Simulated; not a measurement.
# Se2BHg, r2SCAN +U: a self-consistent calculation at fixed positions

Program: an electronic-structure code (development build), plane waves with its own PAW datasets. The cell is a known structure type with other elements put in, at an estimated volume. It was generated, and needn't be a real material.

## Input

Lengths are in Å, energies in eV and positions fractional. Keys for the starting density, mixing and convergence are left out.

```yaml
crystal:
  lattice:
    - [1.928227, 3.339784, 0.0]
    - [-1.928227, 3.339784, 0.0]
    - [-1.928227, 1.113258, 6.931235]
  atoms:
    - { symbol: Se, position: [0.2345, 0.531, 0.7035] }
    - { symbol: Se, position: [0.7655, 0.469, 0.2965] }
    - { symbol: B, position: [0.5, 0.0, 0.5] }
    - { symbol: Hg, position: [0.0, 0.0, 0.0] }
kpoints:
  mp_grid: { grid: [6, 6, 3], shift: [0.0, 0.0, 0.5] }
magnetization:
  spin_polarized: false
scf:
  occupations: { method: cold, width: 0.0424 }
  lower_state_search: "off"
hamiltonian:
  pseudopotentials: { kind: paw }
  xc: r2scan
  hubbard:
    projectors: all-electron-ortho-atomic
    sites: [{ species: Hg, l: d, u_eff: 2.14 }]
basis:
  ecutwfc: 500
```

## Result

- Free energy: -24937.8012 eV per cell, -6234.4503 eV per atom (its zero depends on the PAW datasets)
- Energy extrapolated to zero smearing: -24937.8014 eV per cell
- Valence electrons: 55
- k-points at the start of the run: 34
- Spin: not polarised

Electrons near each atom are the smooth valence density's integral over a sphere (radii in Å: Se 1.40, B 1.15, Hg 1.40). The spheres may overlap, only waves up to 11 Å⁻¹ are summed, and the values aren't ionic charges.

| Atom | Electrons |
|---|---|
| Se 1 | 14.80 |
| Se 2 | 14.80 |
| B 3 | 1.97 |
| Hg 4 | 18.42 |

Eigenvalues of the Hubbard occupation matrices (for one spin):

- Hg 4 5d: 0.99 0.99 1.00 1.00 1.00

Long-wave Fourier components of the smooth valence density, as its integral over the cell times exp(-iG·r), in electrons:

| h k l | d, Å | Re | Im |
|---|---|---|---|
| 0 0 1 | 6.931 | 7.11 | 0.00 |
| 0 0 2 | 3.466 | -4.37 | 0.00 |
| 1 0 0 | 3.297 | 14.3 | 0.00 |
| 1 1 0 | 3.297 | 14.3 | 0.00 |
| 0 1 1 | 3.297 | 14.3 | 0.00 |
| 1 0 -1 | 3.180 | -7.67 | 0.00 |
| 0 1 0 | 3.180 | -7.67 | 0.00 |
| 1 1 1 | 3.180 | -7.67 | 0.00 |
| 1 0 1 | 2.810 | 32.0 | 0.00 |
| 0 1 2 | 2.810 | 32.0 | 0.00 |
| 1 1 -1 | 2.810 | 32.0 | 0.00 |
| 1 0 -2 | 2.604 | 19.3 | 0.00 |
| 0 1 -1 | 2.604 | 19.3 | 0.00 |
| 1 1 2 | 2.604 | 19.3 | 0.00 |

This state isn't known to be the ground state.
